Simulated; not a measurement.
# CeCl2, r2SCAN: a self-consistent calculation at fixed positions

Program: an electronic-structure code (development build), plane waves with its own PAW datasets. The system is an isolated atom, molecule or cluster in a periodic box.

## Input

Lengths are in Å, energies in eV and positions fractional. Keys for the starting density, mixing and convergence are left out.

```yaml
crystal:
  lattice:
    - [16.290841, 0.0, 0.0]
    - [0.0, 16.290841, 0.0]
    - [0.0, 0.0, 16.290841]
  atoms:
    - { symbol: Ce, position: [0.5, 0.5, 0.5] }
    - { symbol: Cl, position: [0.6598884, 0.5, 0.610919463] }
    - { symbol: Cl, position: [0.3401116, 0.5, 0.610919463] }
kpoints:
  mp_grid: { grid: [1, 1, 1], shift: [0.0, 0.0, 0.0] }
magnetization:
  spin_polarized: false
scf:
  occupations: { method: fermi_dirac }
hamiltonian:
  pseudopotentials: { kind: paw }
  xc: r2scan
basis:
  ecutwfc: 500
```

## Result

- Free energy: -8757.7413 eV per cell, -2919.2471 eV per atom (its zero depends on the PAW datasets)
- Energy extrapolated to zero smearing: -8757.5296 eV per cell
- Valence electrons: 26
- k-points at the start of the run: 1
- Spin: not polarised

Electrons near each atom are the smooth valence density's integral over a sphere (radii in Å: Ce 1.40, Cl 1.28). The spheres may overlap, only waves up to 11 Å⁻¹ are summed, and the values aren't ionic charges.

| Atom | Electrons |
|---|---|
| Ce 1 | 9.21 |
| Cl 2 | 6.12 |
| Cl 3 | 6.12 |

Long-wave Fourier components of the smooth valence density, as its integral over the cell times exp(-iG·r), in electrons:

| h k l | d, Å | Re | Im |
|---|---|---|---|
| 0 0 1 | 16.291 | -21.9 | 9.45 |
| 0 1 0 | 16.291 | -25.2 | 0.00 |
| 1 0 0 | 16.291 | -18.5 | 0.00 |
| 0 1 1 | 11.519 | 21.2 | -9.19 |
| 0 1 -1 | 11.519 | 21.2 | 9.19 |
| 1 0 1 | 11.519 | 16.1 | -4.98 |
| 1 0 -1 | 11.519 | 16.1 | 4.98 |
| 1 1 0 | 11.519 | 17.9 | 0.00 |
| 1 -1 0 | 11.519 | 17.9 | 0.00 |
| 1 1 1 | 9.405 | -15.7 | 4.85 |
| 1 1 -1 | 9.405 | -15.7 | -4.85 |
| 1 -1 1 | 9.405 | -15.7 | 4.85 |
| 1 -1 -1 | 9.405 | -15.7 | -4.85 |
| 0 0 2 | 8.145 | 12.2 | -13.4 |

This state isn't known to be the ground state.
